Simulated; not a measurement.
# RhHN2, HSE06: a self-consistent calculation at fixed positions

Program: an electronic-structure code (development build), plane waves with its own PAW datasets. The cell is a known structure type with other elements put in, at an estimated volume. It was generated, and needn't be a real material.

## Input

Lengths are in Å, energies in eV and positions fractional. Keys for the starting density, mixing and convergence are left out.

```yaml
crystal:
  lattice:
    - [2.940809, 0.0, 0.0]
    - [-1.470404, 2.546818, 0.0]
    - [-1.470404, 0.848939, 4.641677]
  atoms:
    - { symbol: Rh, position: [0.0, 0.0, 0.0], spin: 1.0 }
    - { symbol: H, position: [0.5, 0.5, 0.5] }
    - { symbol: "N", position: [0.25, 0.75, 0.75] }
    - { symbol: "N", position: [0.75, 0.25, 0.25] }
kpoints:
  mp_grid: { grid: [7, 7, 4], shift: [0, 0, 0] }
magnetization:
  spin_polarized: true
scf:
  occupations: { method: fermi_dirac, width: 0.0784 }
hamiltonian:
  pseudopotentials: { kind: paw }
  xc: hse06
basis:
  ecutwfc: 420
```

## Result

- Free energy: -7181.4745 eV per cell, -1795.3686 eV per atom (its zero depends on the PAW datasets)
- Energy extrapolated to zero smearing: -7181.4621 eV per cell
- Valence electrons: 28
- k-points at the start of the run: 60
- Spin: collinear
- Total spin moment of the cell: about -1.7 μB

Electrons near each atom are the smooth valence density's integral over a sphere (radii in Å: Rh 1.40, H 0.66, N 1.02). The spheres may overlap, only waves up to 11 Å⁻¹ are summed, and the values aren't ionic charges. The spin moments are the program's own, from other spheres that don't overlap.

| Atom | Electrons | Spin moment, μB |
|---|---|---|
| Rh 1 | 16.85 | -0.38 |
| H 2 | 0.36 | 0.15 |
| N 3 | 4.69 | -0.64 |
| N 4 | 4.69 | -0.64 |

Long-wave Fourier components of the smooth valence density, as its integral over the cell times exp(-iG·r), in electrons:

| h k l | d, Å | Re | Im |
|---|---|---|---|
| 0 0 1 | 4.642 | 12.9 | 0.00 |
| 1 0 0 | 2.505 | 8.56 | 0.00 |
| 1 -1 -1 | 2.505 | 8.56 | 0.00 |
| 0 1 0 | 2.505 | 8.56 | 0.00 |
| 1 0 -1 | 2.392 | 3.60 | 0.00 |
| 1 -1 0 | 2.392 | 3.60 | 0.00 |
| 0 1 1 | 2.392 | 3.60 | 0.00 |
| 0 0 2 | 2.321 | 3.53 | 0.00 |
| 1 0 1 | 2.055 | 11.3 | 0.00 |
| 1 -1 -2 | 2.055 | 11.3 | 0.00 |
| 0 1 -1 | 2.055 | 11.3 | 0.00 |
| 1 0 -2 | 1.879 | 5.79 | 0.00 |
| 1 -1 1 | 1.879 | 5.79 | 0.00 |
| 0 1 2 | 1.879 | 5.79 | 0.00 |

This state isn't known to be the ground state.
